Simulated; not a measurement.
# Pb7Se7, PBE: a self-consistent calculation at fixed positions

Program: an electronic-structure code (development build), plane waves with its own PAW datasets. The cell is a slab in vacuum. It was generated, and needn't be a real material.

## Input

Lengths are in Å, energies in eV and positions fractional. Keys for the starting density, mixing and convergence are left out.

```yaml
crystal:
  lattice:
    - [4.332894, 0.0, 0.0]
    - [2.20299, -3.756694, 0.0]
    - [0.0, 0.0, 40.88141974]
  atoms:
    - { symbol: Pb, position: [0.237965, 0.273354, 0.25383631] }
    - { symbol: Pb, position: [0.515501, 0.629384, 0.34334307] }
    - { symbol: Pb, position: [0.909107, 0.88406, 0.42807413] }
    - { symbol: Pb, position: [0.154219, 0.333323, 0.5081235] }
    - { symbol: Pb, position: [0.497686, 0.776295, 0.6046223] }
    - { symbol: Pb, position: [0.835519, 0.998907, 0.6871675] }
    - { symbol: Pb, position: [0.221894, 0.258161, 0.78417444] }
    - { symbol: Se, position: [0.625378, 0.50322, 0.21582556] }
    - { symbol: Se, position: [0.930382, 0.967769, 0.29309117] }
    - { symbol: Se, position: [0.216781, 0.319388, 0.38896071] }
    - { symbol: Se, position: [0.482246, 0.579748, 0.46945556] }
    - { symbol: Se, position: [0.866138, 0.931929, 0.55514362] }
    - { symbol: Se, position: [0.313977, 0.194216, 0.64601389] }
    - { symbol: Se, position: [0.579166, 0.60477, 0.7346585] }
kpoints:
  mp_grid: { grid: [5, 5, 1], shift: [0.0, 0.0, 0.0] }
magnetization:
  spin_polarized: false
scf:
  occupations: { method: fermi_dirac }
hamiltonian:
  pseudopotentials: { kind: paw }
  xc: pbe
basis:
  ecutwfc: 420
```

## Result

- Free energy: -121631.0888 eV per cell, -8687.9349 eV per atom (its zero depends on the PAW datasets)
- Energy extrapolated to zero smearing: -121630.9849 eV per cell
- Valence electrons: 210
- k-points at the start of the run: 13
- Spin: not polarised

Electrons near each atom are the smooth valence density's integral over a sphere (radii in Å: Pb 1.40, Se 1.40). The spheres may overlap, only waves up to 11 Å⁻¹ are summed, and the values aren't ionic charges.

| Atom | Electrons |
|---|---|
| Pb 1 | 11.92 |
| Pb 2 | 11.84 |
| Pb 3 | 11.98 |
| Pb 4 | 11.92 |
| Pb 5 | 12.10 |
| Pb 6 | 11.94 |
| Pb 7 | 11.80 |
| Se 8 | 14.84 |
| Se 9 | 14.94 |
| Se 10 | 15.03 |
| Se 11 | 15.09 |
| Se 12 | 14.92 |
| Se 13 | 15.31 |
| Se 14 | 14.85 |

Long-wave Fourier components of the smooth valence density, as its integral over the cell times exp(-iG·r), in electrons:

| h k l | d, Å | Re | Im |
|---|---|---|---|
| 0 0 1 | 40.881 | -103 | -6.24 |
| 0 0 2 | 20.441 | -33.6 | -0.03 |
| 0 0 3 | 13.627 | 15.3 | 1.97 |
| 0 0 4 | 10.220 | 28.4 | 8.69 |
| 0 0 5 | 8.176 | 5.04 | -11.7 |
| 0 0 6 | 6.814 | -17.1 | 1.17 |
| 0 0 7 | 5.840 | -13.4 | 4.24 |
| 0 0 8 | 5.110 | 8.96 | -2.50 |
| 0 0 9 | 4.542 | 8.54 | 3.50 |
| 0 0 10 | 4.088 | 1.68 | 1.87 |
| 1 1 0 | 3.769 | -1.52 | -3.11 |
| 0 1 0 | 3.757 | -5.84 | -5.64 |
| 1 1 1 | 3.753 | 5.98 | -29.5 |
| 1 1 -1 | 3.753 | -1.86 | 7.21 |

This state isn't known to be the ground state.
